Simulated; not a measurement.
# Cd2Ti2O6, PBE: a self-consistent calculation at fixed positions

Program: an electronic-structure code (development build), plane waves with its own PAW datasets. The cell matches entry 1010902 of the Crystallography Open Database, at 0.999 times its volume per atom. It carries a charge of -1 e.

## Input

Lengths are in Å, energies in eV and positions fractional. Keys for the starting density, mixing and convergence are left out.

```yaml
crystal:
  lattice:
    - [3.74900263, 0.0, 0.0]
    - [0.0, 3.74900263, 0.0]
    - [0.0, 0.0, 7.49800526]
  atoms:
    - { symbol: Cd, position: [0.0, 0.0, 0.0] }
    - { symbol: Cd, position: [0.0, 0.0, 0.5] }
    - { symbol: Ti, position: [0.5, 0.5, 0.25] }
    - { symbol: Ti, position: [0.5, 0.5, 0.75] }
    - { symbol: O, position: [0.0, 0.0, 0.25] }
    - { symbol: O, position: [0.0, 0.0, 0.75] }
    - { symbol: O, position: [0.5, 0.0, 0.0] }
    - { symbol: O, position: [0.5, 0.0, 0.5] }
    - { symbol: O, position: [0.0, 0.5, 0.0] }
    - { symbol: O, position: [0.0, 0.5, 0.5] }
kpoints:
  mp_grid: { grid: [5, 5, 3], shift: [0.0, 0.0, 0.5] }
magnetization:
  spin_polarized: true
scf:
  occupations: { method: cold, width: 0.1639 }
hamiltonian:
  pseudopotentials: { kind: paw }
  xc: pbe
total_charge: -1
basis:
  ecutwfc: 420
```

## Result

- Free energy: -24882.4774 eV per cell, -2488.2477 eV per atom (its zero depends on the PAW datasets)
- Energy extrapolated to zero smearing: -24882.4764 eV per cell
- Valence electrons: 101
- k-points at the start of the run: 12
- Spin: collinear
- Total spin moment of the cell: about 3.3 μB

Electrons near each atom are the smooth valence density's integral over a sphere (radii in Å: Cd 1.40, Ti 1.40, O 0.95). The spheres may overlap, only waves up to 11 Å⁻¹ are summed, and the values aren't ionic charges. The spin moments are the program's own, from other spheres that don't overlap.

| Atom | Electrons | Spin moment, μB |
|---|---|---|
| Cd 1 | 21.04 | 0.00 |
| Cd 2 | 21.04 | 0.00 |
| Ti 3 | 10.45 | 1.45 |
| Ti 4 | 10.45 | 1.45 |
| O 5 | 5.85 | -0.02 |
| O 6 | 5.85 | -0.02 |
| O 7 | 5.85 | -0.02 |
| O 8 | 5.85 | -0.02 |
| O 9 | 5.85 | -0.02 |
| O 10 | 5.85 | -0.02 |

Long-wave Fourier components of the smooth valence density, as the integral over the cell of the density times exp(-iG·r), in electrons:

| h k l | d, Å | Re | Im |
|---|---|---|---|
| 0 0 2 | 3.749 | 23.7 | 0.00 |
| 0 1 0 | 3.749 | 23.7 | 0.00 |
| 1 0 0 | 3.749 | 23.7 | 0.00 |
| 0 1 2 | 2.651 | 29.4 | 0.00 |
| 0 1 -2 | 2.651 | 29.4 | 0.00 |
| 1 0 2 | 2.651 | 29.4 | 0.00 |
| 1 0 -2 | 2.651 | 29.4 | 0.00 |
| 1 1 0 | 2.651 | 29.4 | 0.00 |
| 1 -1 0 | 2.651 | 29.4 | 0.00 |
| 1 1 2 | 2.164 | -10.7 | 0.00 |
| 1 1 -2 | 2.164 | -10.7 | 0.00 |
| 1 -1 2 | 2.164 | -10.7 | 0.00 |
| 1 -1 -2 | 2.164 | -10.7 | 0.00 |
| 0 0 4 | 1.875 | 42.9 | 0.00 |

This state isn't known to be the ground state.
